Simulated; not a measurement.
# SmH2Co2, PBEsol: a self-consistent calculation at fixed positions

Program: an electronic-structure code (development build), plane waves with its own PAW datasets. The cell is a known structure type with other elements put in, at an estimated volume. It was generated, and needn't be a real material.

## Input

Lengths are in Å, energies in eV and positions fractional. Keys for the starting density, mixing and convergence are left out.

```yaml
crystal:
  lattice:
    - [0.0, 3.72765137, 0.0]
    - [3.72765137, 0.0, 0.0]
    - [1.86382618, 1.86382618, -4.31664947]
  atoms:
    - { symbol: Sm, position: [0.0, 0.0, 0.0], spin: 5, spin_axis: [0.36851, 0.36851, -0.85347] }
    - { symbol: H, position: [0.375, 0.375, 0.25] }
    - { symbol: H, position: [0.625, 0.625, 0.75] }
    - { symbol: Co, position: [0.75, 0.25, 0.5], spin: -3, spin_axis: [0.36851, 0.36851, -0.85347] }
    - { symbol: Co, position: [0.25, 0.75, 0.5], spin: 3, spin_axis: [0.36851, 0.36851, -0.85347] }
kpoints:
  mp_grid: { grid: [5, 5, 4], shift: [0.0, 0.0, 0.0] }
magnetization:
  noncollinear: true
  spin_orbit: false
scf:
  occupations: { method: fermi_dirac }
hamiltonian:
  pseudopotentials: { kind: paw }
  xc: pbesol
basis:
  ecutwfc: 420
```

## Result

- Free energy: -18361.2392 eV per cell, -3672.2478 eV per atom (its zero depends on the PAW datasets)
- Energy extrapolated to zero smearing: -18361.0738 eV per cell
- Valence electrons: 52
- k-points at the start of the run: 33
- Spin: spinor wavefunctions
- Total spin moment of the cell: about (1.4, 1.4, -3.3) μB

Electrons near each atom are the smooth valence density's integral over a sphere (radii in Å: Sm 1.40, H 0.66, Co 1.39). The spheres may overlap, only waves up to 11 Å⁻¹ are summed, and the values aren't ionic charges. The spin moments are the program's own, under a smooth weight round each atom that overlaps its neighbours', so an atom can show some of a neighbour's spin and they needn't add up to the total.

| Atom | Electrons | Spin moment (x, y, z), μB |
|---|---|---|
| Sm 1 | 13.86 | 1.95, 1.95, -4.50 |
| H 2 | 0.52 | 0.00, 0.00, 0.01 |
| H 3 | 0.52 | 0.00, 0.00, 0.01 |
| Co 4 | 16.57 | -0.37, -0.37, 0.86 |
| Co 5 | 16.57 | -0.37, -0.37, 0.86 |

Long-wave Fourier components of the smooth valence density, as its integral over the cell times exp(-iG·r), in electrons:

| h k l | d, Å | Re | Im |
|---|---|---|---|
| 0 0 1 | 4.317 | -17.6 | 0.00 |
| 0 1 0 | 3.422 | 8.86 | 0.00 |
| 0 1 1 | 3.422 | 8.86 | 0.00 |
| 1 0 0 | 3.422 | 8.86 | 0.00 |
| 1 0 1 | 3.422 | 8.86 | 0.00 |
| 1 -1 0 | 2.636 | -14.7 | 0.00 |
| 1 1 1 | 2.636 | -14.7 | 0.00 |
| 0 1 -1 | 2.278 | 6.92 | 0.00 |
| 1 0 -1 | 2.278 | 6.92 | 0.00 |
| 0 1 2 | 2.278 | 6.92 | 0.00 |
| 1 0 2 | 2.278 | 6.92 | 0.00 |
| 1 1 0 | 2.250 | 27.2 | 0.00 |
| 1 1 2 | 2.250 | 27.2 | 0.00 |
| 1 -1 1 | 2.250 | 27.2 | 0.00 |

This state isn't known to be the ground state. An open f shell has many self-consistent states, and a run often ends in a higher one.
